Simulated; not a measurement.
# Na2O2Hg, HSE06: a self-consistent calculation at fixed positions

Program: an electronic-structure code (development build), plane waves with its own PAW datasets. The cell is a known structure type with other elements put in, at an estimated volume, with no exact symmetry. It was generated, and needn't be a real material.

## Input

Lengths are in Å, energies in eV and positions fractional. Keys for the starting density, mixing and convergence are left out.

```yaml
crystal:
  lattice:
    - [-0.03354521, 3.52801055, -0.01312164]
    - [3.32739984, -0.03354521, -0.0352626]
    - [1.71563354, 1.77279991, -6.5753062]
  atoms:
    - { symbol: Na, position: [0.321511, 0.316608, 0.350378] }
    - { symbol: Na, position: [0.670914, 0.691657, 0.644649] }
    - { symbol: O, position: [0.136405, 0.163113, 0.707042] }
    - { symbol: O, position: [0.866016, 0.887394, 0.292907] }
    - { symbol: Hg, position: [0.002096, 0.007861, 0.00831] }
kpoints:
  mp_grid: { grid: [3, 4, 2], shift: [0, 0, 0] }
magnetization:
  spin_polarized: false
scf:
  occupations: { method: fermi_dirac }
hamiltonian:
  pseudopotentials: { kind: paw }
  xc: hse06
basis:
  ecutwfc: 420
```

## Result

The hybrid ran on the mesh above. Its free energy and density were then corrected to a 5×6×3 mesh, by adding the change that a PBE run showed between the two meshes.

- Free energy: -17924.2639 eV per cell, -3584.8528 eV per atom (its zero depends on the PAW datasets)
- Valence electrons: 50
- k-points at the start of the run: 14
- Spin: not polarised

Electrons near each atom are the smooth valence density's integral over a sphere (radii in Å: Na 1.40, O 0.95, Hg 1.40). The spheres may overlap, only waves up to 11 Å⁻¹ are summed, and the values aren't ionic charges.

| Atom | Electrons |
|---|---|
| Na 1 | 8.39 |
| Na 2 | 8.38 |
| O 3 | 5.65 |
| O 4 | 5.73 |
| Hg 5 | 19.05 |

Long-wave Fourier components of the smooth valence density, as the integral over the cell of the density times exp(-iG·r), in electrons:

| h k l | d, Å | Re | Im |
|---|---|---|---|
| 0 0 1 | 6.550 | 4.71 | -1.05 |
| 1 0 1 | 3.413 | 13.0 | -1.18 |
| 1 0 0 | 3.399 | 13.8 | -0.38 |
| 0 0 2 | 3.275 | 1.05 | -1.51 |
| 0 1 1 | 3.240 | 11.5 | -2.12 |
| 0 1 0 | 3.208 | 13.9 | -1.48 |
| 1 0 2 | 2.755 | 15.9 | -0.60 |
| 1 0 -1 | 2.733 | 16.5 | 0.61 |
| 0 1 2 | 2.674 | 15.9 | -0.40 |
| 0 1 -1 | 2.619 | 15.9 | 0.71 |
| 1 -1 0 | 2.444 | 29.7 | 2.10 |
| 1 1 1 | 2.397 | 29.1 | -2.19 |
| 1 -1 -1 | 2.298 | 1.31 | 0.37 |
| 1 -1 1 | 2.282 | -0.40 | -0.98 |

This state isn't known to be the ground state.
